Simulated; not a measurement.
# Al2Rh2, r2SCAN: a self-consistent calculation at fixed positions

Program: an electronic-structure code (development build), plane waves with its own PAW datasets. The cell is a known structure type with other elements put in, then strained and with its atoms displaced. It was generated, and needn't be a real material.

## Input

Lengths are in Å, energies in eV and positions fractional. Keys for the starting density, mixing and convergence are left out.

```yaml
crystal:
  lattice:
    - [2.836052, -0.000394, -0.001625]
    - [-1.423034, 0.820652, 8.540008]
    - [1.418367, -2.455728, -0.001372]
  atoms:
    - { symbol: Al, position: [0.363263, 0.105838, 0.394997] }
    - { symbol: Al, position: [0.617236, 0.884576, 0.622537] }
    - { symbol: Rh, position: [0.8414, 0.616586, 0.928453], spin: 1.0 }
    - { symbol: Rh, position: [0.152489, 0.374502, 0.060497], spin: 1.0 }
kpoints:
  mp_grid: { grid: [7, 2, 7], shift: [0.0, 0.0, 0.0] }
magnetization:
  spin_polarized: true
scf:
  occupations: { method: fermi_dirac, width: 0.1342 }
hamiltonian:
  pseudopotentials: { kind: paw }
  xc: r2scan
basis:
  ecutwfc: 500
```

## Result

- Free energy: -13911.8234 eV per cell, -3477.9558 eV per atom (its zero depends on the PAW datasets)
- Energy extrapolated to zero smearing: -13911.7260 eV per cell
- Valence electrons: 40
- k-points at the start of the run: 50
- Spin: collinear, with every site's spin moment under 0.01 μB

Electrons near each atom are the smooth valence density's integral over a sphere (radii in Å: Al 1.40, Rh 1.40). The spheres may overlap, only waves up to 11 Å⁻¹ are summed, and the values aren't ionic charges.

| Atom | Electrons |
|---|---|
| Al 1 | 2.39 |
| Al 2 | 2.39 |
| Rh 3 | 16.27 |
| Rh 4 | 16.27 |

Long-wave Fourier components of the smooth valence density, as its integral over the cell times exp(-iG·r), in electrons:

| h k l | d, Å | Re | Im |
|---|---|---|---|
| 0 1 0 | 8.539 | -19.3 | -0.53 |
| 0 2 0 | 4.269 | 1.81 | 0.10 |
| 0 3 0 | 2.846 | 13.1 | 1.10 |
| 1 -1 1 | 2.445 | 9.50 | 0.25 |
| 1 0 0 | 2.444 | 9.64 | 0.18 |
| 0 0 1 | 2.444 | 15.8 | 0.56 |
| 1 -1 0 | 2.412 | 2.84 | -0.03 |
| 0 1 -1 | 2.412 | -6.69 | 0.04 |
| 1 0 1 | 2.412 | 3.07 | 0.17 |
| 1 -2 1 | 2.294 | -15.7 | 0.03 |
| 0 1 1 | 2.292 | -15.0 | -0.95 |
| 1 1 0 | 2.292 | -15.7 | -0.74 |
| 1 -2 0 | 2.215 | -12.5 | 0.46 |
| 0 2 -1 | 2.215 | -5.61 | -0.13 |

This state isn't known to be the ground state.
